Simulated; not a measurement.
# CrAsO4, PBE +U: a self-consistent calculation at fixed positions

Program: an electronic-structure code (development build), plane waves with its own PAW datasets. The cell is a known structure type with other elements put in, then strained and with its atoms displaced. It was generated, and needn't be a real material.

## Input

Lengths are in Å, energies in eV and positions fractional. Keys for the starting density, mixing and convergence are left out.

```yaml
crystal:
  lattice:
    - [-2.4121, 2.393431, 3.239726]
    - [2.390171, -2.399748, 3.228205]
    - [2.401949, 2.389597, -3.244387]
  atoms:
    - { symbol: Cr, position: [0.997724, 0.02245, 0.02698] }
    - { symbol: As, position: [0.251971, 0.747072, 0.502592] }
    - { symbol: O, position: [0.388569, 0.358737, 0.51397] }
    - { symbol: O, position: [0.623653, 0.148061, 0.013596] }
    - { symbol: O, position: [0.852298, 0.906063, 0.507215] }
    - { symbol: O, position: [0.091664, 0.576573, 0.918848] }
kpoints:
  mp_grid: { grid: [5, 5, 5], shift: [0.0, 0.0, 0.0] }
magnetization:
  spin_polarized: true
scf:
  occupations: { method: tetrahedron }
hamiltonian:
  pseudopotentials: { kind: paw }
  xc: pbe
  hubbard:
    projectors: all-electron-ortho-atomic
    sites: [{ species: Cr, l: d, u: 4.86, j: 0.45 }]
basis:
  ecutwfc: 420
```

## Result

- Free energy: -10494.4732 eV per cell, -1749.0789 eV per atom (its zero depends on the PAW datasets)
- Valence electrons: 53
- k-points at the start of the run: 63
- Spin: collinear
- Total spin moment of the cell: about 1.1 μB

Electrons near each atom are the smooth valence density's integral over a sphere (radii in Å: Cr 1.40, As 1.40, O 0.95). The spheres may overlap, only waves up to 11 Å⁻¹ are summed, and the values aren't ionic charges. The spin moments are the program's own, from other spheres that don't overlap.

| Atom | Electrons | Spin moment, μB |
|---|---|---|
| Cr 1 | 14.01 | 2.00 |
| As 2 | 14.22 | -0.06 |
| O 3 | 5.59 | -0.26 |
| O 4 | 5.60 | -0.23 |
| O 5 | 5.51 | -0.36 |
| O 6 | 5.44 | -0.49 |

Eigenvalues of the Hubbard occupation matrices (spin up; spin down):

- Cr 1 3d: 0.44 0.47 0.54 0.97 0.98; 0.10 0.11 0.18 0.21 0.28

Long-wave Fourier components of the smooth valence density, as its integral over the cell times exp(-iG·r), in electrons:

| h k l | d, Å | Re | Im |
|---|---|---|---|
| 1 0 -1 | 3.863 | 9.45 | 11.3 |
| 0 1 -1 | 3.849 | 10.2 | -9.28 |
| 1 0 0 | 3.842 | 10.1 | -9.45 |
| 0 1 0 | 3.838 | 9.67 | 6.91 |
| 1 -1 0 | 3.393 | -1.09 | 2.25 |
| 0 0 1 | 3.378 | -1.42 | 1.01 |
| 1 1 -1 | 3.234 | 0.02 | 0.18 |
| 1 -1 -1 | 2.396 | 2.09 | 2.58 |
| 1 -1 1 | 2.392 | 2.10 | -2.25 |
| 2 0 -1 | 2.345 | 16.8 | -12.7 |
| 1 1 -2 | 2.343 | 16.6 | 15.8 |
| 0 2 -1 | 2.337 | 15.4 | -14.4 |
| 1 1 0 | 2.329 | 14.7 | 12.9 |
| 2 -1 -1 | 2.040 | 9.26 | -5.18 |

This state isn't known to be the ground state.
